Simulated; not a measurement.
# U2B4, PBE +U: a self-consistent calculation at fixed positions

Program: an electronic-structure code (development build), plane waves with its own PAW datasets. The cell is a known structure type with other elements put in, at an estimated volume. It was generated, and needn't be a real material.

## Input

Lengths are in Å, energies in eV and positions fractional. Keys for the starting density, mixing and convergence are left out.

```yaml
crystal:
  lattice:
    - [3.33013088, 0.0, 0.0]
    - [-1.66506544, 2.88397998, 0.0]
    - [0.0, 0.0, 8.99567723]
  atoms:
    - { symbol: U, position: [0.0, 0.0, 0.0], spin: 2.0 }
    - { symbol: U, position: [0.0, 0.0, 0.5], spin: 2.0 }
    - { symbol: B, position: [0.3333, 0.6667, 0.2], spin: 0.0 }
    - { symbol: B, position: [0.3333, 0.6667, 0.7], spin: 0.0 }
    - { symbol: B, position: [0.6667, 0.3333, 0.3], spin: 0.0 }
    - { symbol: B, position: [0.6667, 0.3333, 0.8], spin: 0.0 }
kpoints:
  mp_grid: { grid: [6, 6, 2], shift: [0.0, 0.0, 0.0] }
magnetization:
  spin_polarized: true
scf:
  occupations: { method: fermi_dirac, width: 0.0453 }
hamiltonian:
  pseudopotentials: { kind: paw }
  xc: pbe
  hubbard:
    projectors: atomic
    sites: [{ species: U, l: f, u: 3.45, j: 0.64 }]
basis:
  ecutwfc: 420
```

## Result

- Free energy: -28799.0716 eV per cell, -4799.8453 eV per atom (its zero depends on the PAW datasets)
- Energy extrapolated to zero smearing: -28799.0601 eV per cell
- Valence electrons: 40
- k-points at the start of the run: 40 (the crystal's symmetry wasn't imposed)
- Spin: collinear
- Total spin moment of the cell: about 4.6 μB

Electrons near each atom are the smooth valence density's integral over a sphere (radii in Å: U 1.40, B 1.15). The spheres may overlap, only waves up to 11 Å⁻¹ are summed, and the values aren't ionic charges. The spin moments are the program's own, from other spheres that don't overlap.

| Atom | Electrons | Spin moment, μB |
|---|---|---|
| U 1 | 11.06 | 2.13 |
| U 2 | 11.06 | 2.13 |
| B 3 | 2.65 | -0.09 |
| B 4 | 2.65 | -0.09 |
| B 5 | 2.65 | -0.09 |
| B 6 | 2.65 | -0.09 |

Long-wave Fourier components of the smooth valence density, as the integral over the cell of the density times exp(-iG·r), in electrons:

| h k l | d, Å | Re | Im |
|---|---|---|---|
| 0 0 2 | 4.498 | 11.1 | 0.00 |
| 0 1 0 | 2.884 | 7.64 | 0.00 |
| 1 0 0 | 2.884 | 7.64 | 0.00 |
| 1 -1 0 | 2.884 | 7.63 | 0.00 |
| 0 1 2 | 2.428 | 10.5 | 0.00 |
| 0 1 -2 | 2.428 | 6.59 | 0.00 |
| 1 0 2 | 2.428 | 6.59 | 0.00 |
| 1 0 -2 | 2.428 | 10.5 | 0.00 |
| 1 -1 2 | 2.428 | 10.5 | 0.00 |
| 1 -1 -2 | 2.428 | 6.60 | 0.00 |
| 0 0 4 | 2.249 | 6.50 | 0.00 |
| 0 1 4 | 1.774 | 1.93 | 0.00 |
| 0 1 -4 | 1.774 | 3.23 | 0.00 |
| 1 0 4 | 1.774 | 3.23 | 0.00 |

This state isn't known to be the ground state. An open f shell has many self-consistent states, and a run often ends in a higher one.
